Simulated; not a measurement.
# KCs2F6, PBE: a self-consistent calculation at fixed positions

Program: an electronic-structure code (development build), plane waves with its own PAW datasets. The cell is a crystal's, with a point defect. It was generated, and needn't be a real material.

## Input

Lengths are in Å, energies in eV and positions fractional. Keys for the starting density, mixing and convergence are left out.

```yaml
crystal:
  lattice:
    - [0.016973, 4.676196, 4.597874]
    - [4.52861, 0.077965, 4.536882]
    - [4.454442, 4.541036, 0.152133]
  atoms:
    - { symbol: K, position: [0.492084, 0.50606, 0.505661] }
    - { symbol: Cs, position: [0.255985, 0.250631, 0.242485] }
    - { symbol: Cs, position: [0.758647, 0.745791, 0.740759] }
    - { symbol: F, position: [0.206446, 0.212827, 0.795601] }
    - { symbol: F, position: [0.79134, 0.778746, 0.214535] }
    - { symbol: F, position: [0.795937, 0.214687, 0.204342] }
    - { symbol: F, position: [0.221792, 0.79058, 0.77484] }
    - { symbol: F, position: [0.20999, 0.803324, 0.209361] }
    - { symbol: F, position: [0.782452, 0.208171, 0.798285] }
kpoints:
  mp_grid: { grid: [4, 4, 4], shift: [0.5, 0.0, 0.5] }
magnetization:
  spin_polarized: false
scf:
  occupations: { method: fermi_dirac }
  lower_state_search: "off"
hamiltonian:
  pseudopotentials: { kind: paw }
  xc: pbe
basis:
  ecutwfc: 420
```

## Result

- Free energy: -17726.8668 eV per cell, -1969.6519 eV per atom (its zero depends on the PAW datasets)
- Energy extrapolated to zero smearing: -17726.5080 eV per cell
- Valence electrons: 69
- k-points at the start of the run: 32
- Spin: not polarised

Electrons near each atom are the smooth valence density's integral over a sphere (radii in Å: K 1.40, Cs 1.40, F 0.96). The spheres may overlap, only waves up to 11 Å⁻¹ are summed, and the values aren't ionic charges.

| Atom | Electrons |
|---|---|
| K 1 | 7.89 |
| Cs 2 | 6.69 |
| Cs 3 | 6.69 |
| F 4 | 6.47 |
| F 5 | 6.48 |
| F 6 | 6.47 |
| F 7 | 6.49 |
| F 8 | 6.48 |
| F 9 | 6.48 |

Long-wave Fourier components of the smooth valence density, as its integral over the cell times exp(-iG·r), in electrons:

| h k l | d, Å | Re | Im |
|---|---|---|---|
| 1 1 1 | 5.306 | 1.57 | 0.09 |
| 1 0 0 | 5.278 | 2.47 | -0.44 |
| 0 1 0 | 5.187 | 2.42 | 0.18 |
| 0 0 1 | 5.073 | 2.70 | 0.25 |
| 1 0 1 | 4.566 | 10.3 | -0.17 |
| 1 1 0 | 4.487 | 10.1 | -1.00 |
| 0 1 1 | 4.482 | 10.0 | -2.54 |
| 2 1 1 | 3.279 | 3.53 | -0.72 |
| 1 -1 0 | 3.220 | 3.68 | -0.34 |
| 1 2 1 | 3.204 | 3.04 | -0.98 |
| 1 1 2 | 3.177 | 3.21 | -0.17 |
| 1 0 -1 | 3.139 | 3.26 | 1.17 |
| 0 1 -1 | 3.127 | 3.54 | -1.66 |
| 2 0 1 | 2.785 | -6.38 | -0.62 |

This state isn't known to be the ground state.
